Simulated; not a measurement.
# Co8, RPBE: a self-consistent calculation at fixed positions

Program: an electronic-structure code (development build), plane waves with its own PAW datasets. The cell is a slab in vacuum. It was generated, and needn't be a real material.

## Input

Lengths are in Å, energies in eV and positions fractional. Keys for the starting density, mixing and convergence are left out.

```yaml
crystal:
  lattice:
    - [2.542904, 0.0, 0.0]
    - [1.269293, 2.181863, 0.0]
    - [0.0, 0.0, 31.32459162]
  atoms:
    - { symbol: Co, position: [0.138848, 0.155295, 0.2713523] }
    - { symbol: Co, position: [0.50504, 0.485123, 0.33437166] }
    - { symbol: Co, position: [0.802924, 0.81882, 0.39861749] }
    - { symbol: Co, position: [0.134686, 0.180647, 0.46400823] }
    - { symbol: Co, position: [0.461938, 0.54686, 0.53086737] }
    - { symbol: Co, position: [0.777323, 0.862265, 0.59784278] }
    - { symbol: Co, position: [0.109462, 0.150676, 0.66278156] }
    - { symbol: Co, position: [0.466004, 0.523418, 0.7286477] }
kpoints:
  mp_grid: { grid: [8, 8, 1], shift: [0.0, 0.0, 0.0] }
magnetization:
  spin_polarized: false
scf:
  occupations: { method: gaussian, width: 0.2253 }
  lower_state_search: "off"
hamiltonian:
  pseudopotentials: { kind: paw }
  xc: rpbe
efield:
  axis: 3
  dipole_correction: true
  amplitude: -0.253
basis:
  ecutwfc: 420
```

## Result

- Free energy: -41044.7043 eV per cell, -5130.5880 eV per atom (its zero depends on the PAW datasets)
- Energy extrapolated to zero smearing: -41044.4002 eV per cell
- Valence electrons: 136
- k-points at the start of the run: 34
- Spin: not polarised

Electrons near each atom are the smooth valence density's integral over a sphere (radii in Å: Co 1.39). The spheres may overlap, only waves up to 11 Å⁻¹ are summed, and the values aren't ionic charges.

| Atom | Electrons |
|---|---|
| Co 1 | 16.69 |
| Co 2 | 16.97 |
| Co 3 | 16.93 |
| Co 4 | 16.87 |
| Co 5 | 16.83 |
| Co 6 | 16.87 |
| Co 7 | 16.90 |
| Co 8 | 16.62 |

Long-wave Fourier components of the smooth valence density, as its integral over the cell times exp(-iG·r), in electrons:

| h k l | d, Å | Re | Im |
|---|---|---|---|
| 0 0 1 | 31.325 | -82.5 | -0.98 |
| 0 0 2 | 15.662 | -7.07 | 0.94 |
| 0 0 3 | 10.441 | 29.2 | -0.08 |
| 0 0 4 | 7.831 | 5.48 | -0.41 |
| 0 0 5 | 6.265 | -17.3 | -0.11 |
| 0 0 6 | 5.221 | -6.34 | 0.88 |
| 0 0 7 | 4.475 | 13.0 | -0.68 |
| 0 0 8 | 3.916 | 7.50 | -0.47 |
| 0 0 9 | 3.481 | -11.6 | 1.23 |
| 0 0 10 | 3.132 | -9.05 | -0.66 |
| 0 0 11 | 2.848 | 12.2 | -0.39 |
| 0 0 12 | 2.610 | 10.8 | -0.15 |
| 0 0 13 | 2.410 | -10.5 | 3.38 |
| 0 0 14 | 2.237 | -36.0 | -7.89 |

This state isn't known to be the ground state.
